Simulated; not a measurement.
# HgSnCu2S4, r2SCAN +U: a self-consistent calculation at fixed positions

Program: an electronic-structure code (development build), plane waves with its own PAW datasets. The cell is strained, with displaced atoms. It was generated, and needn't be a real material.

## Input

Lengths are in Å, energies in eV and positions fractional. Keys for the starting density, mixing and convergence are left out.

```yaml
crystal:
  lattice:
    - [0.030116, 5.644808, -0.037862]
    - [5.607833, 0.030116, -0.05537]
    - [2.872858, 2.874308, -5.544398]
  atoms:
    - { symbol: Hg, position: [0.994879, 0.997107, 0.995934] }
    - { symbol: Sn, position: [0.502124, 0.493076, 0.996679] }
    - { symbol: Cu, position: [0.244492, 0.740873, 0.508344] }
    - { symbol: Cu, position: [0.761986, 0.261963, 0.49523] }
    - { symbol: S, position: [0.597582, 0.602821, 0.276434] }
    - { symbol: S, position: [0.404598, 0.885505, 0.725232] }
    - { symbol: S, position: [0.122781, 0.118464, 0.281973] }
    - { symbol: S, position: [0.888305, 0.389657, 0.728591] }
kpoints:
  mp_grid: { grid: [4, 4, 4], shift: [0.5, 0.0, 0.5] }
magnetization:
  spin_polarized: true
scf:
  occupations: { method: fermi_dirac }
hamiltonian:
  pseudopotentials: { kind: paw }
  xc: r2scan
  hubbard:
    projectors: all-electron-ortho-atomic
    sites: [{ species: Cu, l: d, u_eff: 3.86 }]
basis:
  ecutwfc: 500
```

## Result

- Free energy: -36754.5350 eV per cell, -4594.3169 eV per atom (its zero depends on the PAW datasets)
- Energy extrapolated to zero smearing: -36754.5344 eV per cell
- Valence electrons: 96
- k-points at the start of the run: 32
- Spin: collinear, with every site's spin moment under 0.01 μB

Electrons near each atom are the smooth valence density's integral over a sphere (radii in Å: Hg 1.40, Sn 1.40, Cu 1.40, S 1.32). The spheres may overlap, only waves up to 11 Å⁻¹ are summed, and the values aren't ionic charges.

| Atom | Electrons |
|---|---|
| Hg 1 | 18.58 |
| Sn 2 | 12.25 |
| Cu 3 | 18.66 |
| Cu 4 | 18.64 |
| S 5 | 5.39 |
| S 6 | 5.38 |
| S 7 | 5.40 |
| S 8 | 5.45 |

Long-wave Fourier components of the smooth valence density, as its integral over the cell times exp(-iG·r), in electrons:

| h k l | d, Å | Re | Im |
|---|---|---|---|
| 0 0 1 | 5.497 | -9.34 | 1.09 |
| 1 0 1 | 5.048 | 4.28 | 1.29 |
| 0 1 1 | 5.035 | 5.91 | 0.31 |
| 1 0 0 | 4.994 | 6.71 | 0.45 |
| 0 1 0 | 4.956 | 2.97 | -0.40 |
| 1 1 1 | 3.999 | -7.48 | 2.44 |
| 1 -1 0 | 3.957 | -7.63 | 0.47 |
| 1 1 2 | 3.270 | 52.7 | 12.2 |
| 1 -1 -1 | 3.218 | 51.9 | 10.7 |
| 1 -1 1 | 3.205 | 51.1 | -12.0 |
| 1 1 0 | 3.198 | 51.2 | -11.3 |
| 0 1 2 | 3.095 | 5.62 | 0.29 |
| 1 0 2 | 3.092 | 4.40 | 1.08 |
| 1 0 -1 | 3.055 | 2.31 | 0.39 |

This state isn't known to be the ground state.
